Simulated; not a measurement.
# YN, PBEsol: a self-consistent calculation at fixed positions

Program: an electronic-structure code (development build), plane waves with its own PAW datasets. The cell is a known structure type with other elements put in, at an estimated volume. It was generated, and needn't be a real material.

## Input

Lengths are in Å, energies in eV and positions fractional. Keys for the starting density, mixing and convergence are left out.

```yaml
crystal:
  lattice:
    - [0.0, 2.446942, 2.446942]
    - [2.446942, 0.0, 2.446942]
    - [2.446942, 2.446942, 0.0]
  atoms:
    - { symbol: "Y", position: [0.0, 0.0, 0.0] }
    - { symbol: "N", position: [0.5, 0.5, 0.5] }
kpoints:
  mp_grid: { grid: [6, 6, 6], shift: [0.0, 0.0, 0.0] }
magnetization:
  spin_polarized: false
scf:
  occupations: { method: fermi_dirac }
  lower_state_search: "off"
hamiltonian:
  pseudopotentials: { kind: paw }
  xc: pbesol
basis:
  ecutwfc: 420
```

## Result

- Free energy: -4177.2263 eV per cell, -2088.6131 eV per atom (its zero depends on the PAW datasets)
- Energy extrapolated to zero smearing: -4177.2238 eV per cell
- Valence electrons: 16
- k-points at the start of the run: 16
- Spin: not polarised

Electrons near each atom are the smooth valence density's integral over a sphere (radii in Å: Y 1.40, N 1.02). The spheres may overlap, only waves up to 11 Å⁻¹ are summed, and the values aren't ionic charges.

| Atom | Electrons |
|---|---|
| Y 1 | 9.05 |
| N 2 | 4.81 |

Long-wave Fourier components of the smooth valence density, as its integral over the cell times exp(-iG·r), in electrons:

| h k l | d, Å | Re | Im |
|---|---|---|---|
| 0 0 1 | 2.825 | 1.61 | 0.00 |
| 0 1 0 | 2.825 | 1.61 | 0.00 |
| 1 0 0 | 2.825 | 1.61 | 0.00 |
| 1 1 1 | 2.825 | 1.61 | 0.00 |
| 0 1 1 | 2.447 | 6.90 | 0.00 |
| 1 0 1 | 2.447 | 6.90 | 0.00 |
| 1 1 0 | 2.447 | 6.90 | 0.00 |
| 0 1 -1 | 1.730 | 3.44 | 0.00 |
| 1 0 -1 | 1.730 | 3.44 | 0.00 |
| 1 1 2 | 1.730 | 3.44 | 0.00 |
| 1 2 1 | 1.730 | 3.44 | 0.00 |
| 1 -1 0 | 1.730 | 3.44 | 0.00 |
| 2 1 1 | 1.730 | 3.44 | 0.00 |
| 0 1 2 | 1.476 | 0.27 | 0.00 |

This state isn't known to be the ground state.
